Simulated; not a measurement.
# Mg2Cd6, PBE: a self-consistent calculation at fixed positions

Program: an electronic-structure code (development build), plane waves with its own PAW datasets. The cell is strained, with displaced atoms. It was generated, and needn't be a real material.

## Input

Lengths are in Å, energies in eV and positions fractional. Keys for the starting density, mixing and convergence are left out.

```yaml
crystal:
  lattice:
    - [6.185504, -0.04873, -0.155807]
    - [-3.134953, 5.371083, 0.022942]
    - [-0.126098, -0.051363, 5.003337]
  atoms:
    - { symbol: Mg, position: [0.299831, 0.63681, 0.244303] }
    - { symbol: Mg, position: [0.666285, 0.335736, 0.766873] }
    - { symbol: Cd, position: [0.80902, 0.664203, 0.228231] }
    - { symbol: Cd, position: [0.136926, 0.845029, 0.707685] }
    - { symbol: Cd, position: [0.312247, 0.179796, 0.273118] }
    - { symbol: Cd, position: [0.095979, 0.338234, 0.775333] }
    - { symbol: Cd, position: [0.879316, 0.22253, 0.246301] }
    - { symbol: Cd, position: [0.674378, 0.841602, 0.746471] }
kpoints:
  mp_grid: { grid: [4, 4, 4], shift: [0.0, 0.0, 0.5] }
magnetization:
  spin_polarized: false
scf:
  occupations: { method: fermi_dirac }
  lower_state_search: "off"
hamiltonian:
  pseudopotentials: { kind: paw }
  xc: pbe
basis:
  ecutwfc: 420
```

## Result

- Free energy: -53373.8212 eV per cell, -6671.7276 eV per atom (its zero depends on the PAW datasets)
- Energy extrapolated to zero smearing: -53373.7970 eV per cell
- Valence electrons: 140
- k-points at the start of the run: 32
- Spin: not polarised

Electrons near each atom are the smooth valence density's integral over a sphere (radii in Å: Mg 1.40, Cd 1.40). The spheres may overlap, only waves up to 11 Å⁻¹ are summed, and the values aren't ionic charges.

| Atom | Electrons |
|---|---|
| Mg 1 | 8.96 |
| Mg 2 | 8.94 |
| Cd 3 | 18.81 |
| Cd 4 | 18.79 |
| Cd 5 | 18.79 |
| Cd 6 | 18.90 |
| Cd 7 | 18.91 |
| Cd 8 | 18.79 |

Long-wave Fourier components of the smooth valence density, as its integral over the cell times exp(-iG·r), in electrons:

| h k l | d, Å | Re | Im |
|---|---|---|---|
| 1 -1 0 | 5.388 | 9.04 | 3.39 |
| 0 1 0 | 5.345 | 1.45 | -4.61 |
| 1 0 0 | 5.312 | 22.9 | 3.75 |
| 0 0 1 | 4.998 | -0.69 | -0.52 |
| 1 0 -1 | 3.742 | -1.85 | 3.30 |
| 1 -1 -1 | 3.727 | 11.2 | 12.1 |
| 0 1 -1 | 3.690 | 9.10 | -11.1 |
| 0 1 1 | 3.613 | -21.3 | 5.67 |
| 1 -1 1 | 3.605 | -10.9 | -0.46 |
| 1 0 1 | 3.546 | 3.46 | 8.57 |
| 1 -2 0 | 3.109 | -10.2 | -14.6 |
| 2 -1 0 | 3.090 | -16.8 | 9.71 |
| 1 1 0 | 3.065 | -15.0 | -11.0 |
| 2 -2 0 | 2.694 | -45.0 | -18.0 |

This state isn't known to be the ground state.
